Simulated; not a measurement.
# EuBi2Mg2, a composed functional: a self-consistent calculation at fixed positions

Program: an electronic-structure code (development build), plane waves with its own PAW datasets. The cell matches entry 4326719 of the Crystallography Open Database, at 0.987 times its volume per atom.

## Input

Lengths are in Å, energies in eV and positions fractional. Keys for the starting density, mixing and convergence are left out.

```yaml
crystal:
  lattice:
    - [4.750689, 0.0, 0.0]
    - [-2.375344, 4.11422, 0.0]
    - [0.0, 0.0, 7.802157]
  atoms:
    - { symbol: Eu, position: [0.0, 0.0, 0.0] }
    - { symbol: Bi, position: [0.6667, 0.3333, 0.24992] }
    - { symbol: Bi, position: [0.3333, 0.6667, 0.75008] }
    - { symbol: Mg, position: [0.6667, 0.3333, 0.6276] }
    - { symbol: Mg, position: [0.3333, 0.6667, 0.3724] }
kpoints:
  mp_grid: { grid: [3, 3, 1], shift: [0, 0, 0] }
magnetization:
  spin_polarized: false
scf:
  occupations: { method: fermi_dirac }
hamiltonian:
  pseudopotentials: { kind: paw }
  xc:
    exchange: hjs_pbesol
    correlation: pbesol
    exx: { coeff: 0.341, omega: 0.29 }
basis:
  ecutwfc: 420
```

## Result

The hybrid ran on the mesh above. Its free energy and density were then corrected to a 5×5×3 mesh, by adding the change that a PBEsol run showed between the two meshes.

- Free energy: -37135.0243 eV per cell, -7427.0049 eV per atom (its zero depends on the PAW datasets)
- Valence electrons: 67
- Spin: not polarised

Electrons near each atom are the smooth valence density's integral over a sphere (radii in Å: Eu 1.40, Bi 1.40, Mg 1.40). The spheres may overlap, only waves up to 11 Å⁻¹ are summed, and the values aren't ionic charges.

| Atom | Electrons |
|---|---|
| Eu 1 | 14.46 |
| Bi 2 | 13.05 |
| Bi 3 | 13.05 |
| Mg 4 | 8.85 |
| Mg 5 | 8.85 |

Long-wave Fourier components of the smooth valence density, as its integral over the cell times exp(-iG·r), in electrons:

| h k l | d, Å | Re | Im |
|---|---|---|---|
| 0 0 1 | 7.802 | 2.29 | 0.00 |
| 0 1 0 | 4.114 | -6.50 | 0.00 |
| 1 0 0 | 4.114 | -6.50 | 0.00 |
| 1 -1 0 | 4.114 | -6.53 | 0.00 |
| 0 0 2 | 3.901 | -9.33 | 0.00 |
| 0 1 1 | 3.639 | 9.18 | 0.00 |
| 0 1 -1 | 3.639 | 23.3 | 0.00 |
| 1 0 1 | 3.639 | 23.3 | 0.00 |
| 1 0 -1 | 3.639 | 9.18 | 0.00 |
| 1 -1 1 | 3.639 | 9.19 | 0.00 |
| 1 -1 -1 | 3.639 | 23.3 | 0.00 |
| 0 1 2 | 2.831 | 4.67 | 0.00 |
| 0 1 -2 | 2.831 | 28.4 | 0.00 |
| 1 0 2 | 2.831 | 28.4 | 0.00 |

A later search on this cell and these settings reached a lower state, so the state above isn't the ground state.
